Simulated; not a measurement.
# SnSO3, r2SCAN with spin-orbit coupling: a self-consistent calculation at fixed positions

Program: an electronic-structure code (development build), plane waves with its own PAW datasets. The cell is a known structure type with other elements put in, at an estimated volume. It was generated, and needn't be a real material.

## Input

Lengths are in Å, energies in eV and positions fractional. Keys for the starting density, mixing and convergence are left out.

```yaml
crystal:
  lattice:
    - [3.911715, 0.0, 0.0]
    - [0.0, 3.911715, 0.0]
    - [0.0, 0.0, 3.911715]
  atoms:
    - { symbol: Sn, position: [0.0, 0.0, 0.0] }
    - { symbol: S, position: [0.5, 0.5, 0.5] }
    - { symbol: O, position: [0.0, 0.5, 0.5] }
    - { symbol: O, position: [0.5, 0.0, 0.5] }
    - { symbol: O, position: [0.5, 0.5, 0.0] }
kpoints:
  mp_grid: { grid: [5, 5, 5], shift: [0.0, 0.0, 0.0] }
magnetization:
  noncollinear: true
  spin_orbit: true
scf:
  occupations: { method: fermi_dirac }
hamiltonian:
  pseudopotentials: { kind: paw_fr }
  xc: r2scan
basis:
  ecutwfc: 500
```

## Result

- Free energy: -8633.4554 eV per cell, -1726.6911 eV per atom (its zero depends on the PAW datasets)
- Energy extrapolated to zero smearing: -8633.4552 eV per cell
- Valence electrons: 38
- k-points at the start of the run: 10
- Spin: spinor wavefunctions, with every site's spin moment under 0.01 μB

Electrons near each atom are the smooth valence density's integral over a sphere (radii in Å: Sn 1.40, S 1.32, O 0.95). The spheres may overlap, only waves up to 11 Å⁻¹ are summed, and the values aren't ionic charges.

| Atom | Electrons |
|---|---|
| Sn 1 | 11.86 |
| S 2 | 5.58 |
| O 3 | 5.63 |
| O 4 | 5.63 |
| O 5 | 5.63 |

Long-wave Fourier components of the smooth valence density, as its integral over the cell times exp(-iG·r), in electrons:

| h k l | d, Å | Re | Im |
|---|---|---|---|
| 0 0 1 | 3.912 | 1.35 | 0.00 |
| 0 1 0 | 3.912 | 1.35 | 0.00 |
| 1 0 0 | 3.912 | 1.35 | 0.00 |
| 0 1 1 | 2.766 | 5.26 | 0.00 |
| 0 1 -1 | 2.766 | 5.26 | 0.00 |
| 1 0 1 | 2.766 | 5.26 | 0.00 |
| 1 0 -1 | 2.766 | 5.26 | 0.00 |
| 1 1 0 | 2.766 | 5.26 | 0.00 |
| 1 -1 0 | 2.766 | 5.26 | 0.00 |
| 1 1 1 | 2.258 | 15.4 | 0.00 |
| 1 1 -1 | 2.258 | 15.4 | 0.00 |
| 1 -1 1 | 2.258 | 15.4 | 0.00 |
| 1 -1 -1 | 2.258 | 15.4 | 0.00 |
| 0 0 2 | 1.956 | 14.5 | 0.00 |

This state isn't known to be the ground state.
